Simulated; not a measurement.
# Li2O3TbPrRh3B2, RPBE +U: a self-consistent calculation at fixed positions

Program: an electronic-structure code (development build), plane waves with its own PAW datasets. The cell is a stack of two films. It was generated, and needn't be a real material.

## Input

Lengths are in Å, energies in eV and positions fractional. Keys for the starting density, mixing and convergence are left out.

```yaml
crystal:
  lattice:
    - [5.027248, -0.120567, 0.000774]
    - [2.384244, 5.285343, 0.045047]
    - [0.001062, 0.057048, 6.89642]
  atoms:
    - { symbol: Li, position: [0.239346, 0.847889, 0.274188] }
    - { symbol: Li, position: [0.634235, 0.077083, 0.132697] }
    - { symbol: O, position: [0.447549, 0.450624, 0.205926] }
    - { symbol: O, position: [0.117934, 0.089332, 0.128746] }
    - { symbol: O, position: [0.771782, 0.805335, 0.296185] }
    - { symbol: Tb, position: [0.944628, 0.446476, 0.195145] }
    - { symbol: Pr, position: [0.074706, 0.712854, 0.803085] }
    - { symbol: Rh, position: [0.574231, 0.21647, 0.58114] }
    - { symbol: Rh, position: [0.561842, 0.72742, 0.564726] }
    - { symbol: Rh, position: [0.064978, 0.232966, 0.576279] }
    - { symbol: B, position: [0.40023, 0.06318, 0.79605] }
    - { symbol: B, position: [0.729899, 0.390928, 0.810096] }
kpoints:
  mp_grid: { grid: [4, 4, 3], shift: [0.5, 0.5, 0.0] }
magnetization:
  spin_polarized: false
scf:
  occupations: { method: cold, width: 0.0115 }
hamiltonian:
  pseudopotentials: { kind: paw }
  xc: rpbe
  hubbard:
    projectors: all-electron-ortho-atomic
    sites:
      - { species: Pr, l: f, u_eff: 2.62 }
      - { species: Tb, l: f, u_eff: 3.42 }
basis:
  ecutwfc: 420
```

## Result

- Free energy: -38555.4503 eV per cell, -3212.9542 eV per atom (its zero depends on the PAW datasets)
- Energy extrapolated to zero smearing: -38555.4503 eV per cell
- Valence electrons: 113
- k-points at the start of the run: 24
- Spin: not polarised

Electrons near each atom are the smooth valence density's integral over a sphere (radii in Å: Li 1.40, O 0.95, Tb 1.40, Pr 1.40, Rh 1.40, B 1.15). The spheres may overlap, only waves up to 11 Å⁻¹ are summed, and the values aren't ionic charges.

| Atom | Electrons |
|---|---|
| Li 1 | 4.00 |
| Li 2 | 3.26 |
| O 3 | 5.51 |
| O 4 | 5.69 |
| O 5 | 5.64 |
| Tb 6 | 17.24 |
| Pr 7 | 10.31 |
| Rh 8 | 16.34 |
| Rh 9 | 16.12 |
| Rh 10 | 16.40 |
| B 11 | 2.52 |
| B 12 | 2.44 |

Eigenvalues of the Hubbard occupation matrices (for one spin):

- Tb 6 4f: 0.01 0.02 0.15 0.99 0.99 0.99 1.00
- Pr 7 4f: 0.01 0.02 0.02 0.02 0.03 0.04 0.98

Long-wave Fourier components of the smooth valence density, as its integral over the cell times exp(-iG·r), in electrons:

| h k l | d, Å | Re | Im |
|---|---|---|---|
| 0 0 1 | 6.896 | -25.3 | 0.06 |
| 0 1 0 | 5.340 | -9.34 | -11.2 |
| 1 0 0 | 4.632 | 5.52 | 7.30 |
| 1 1 0 | 4.463 | -11.4 | -14.6 |
| 0 1 1 | 4.257 | -5.45 | 16.1 |
| 0 1 -1 | 4.189 | -4.32 | -3.24 |
| 1 0 -1 | 3.857 | 12.0 | 3.19 |
| 1 0 1 | 3.834 | 20.6 | -17.0 |
| 1 1 1 | 3.760 | -3.56 | 15.8 |
| 1 1 -1 | 3.734 | 9.64 | 0.67 |
| 0 0 2 | 3.448 | -7.50 | -37.0 |
| 1 -1 0 | 2.973 | -2.24 | 3.43 |
| 0 1 2 | 2.919 | -10.7 | -5.88 |
| 0 1 -2 | 2.875 | 31.5 | -10.2 |

This state isn't known to be the ground state.
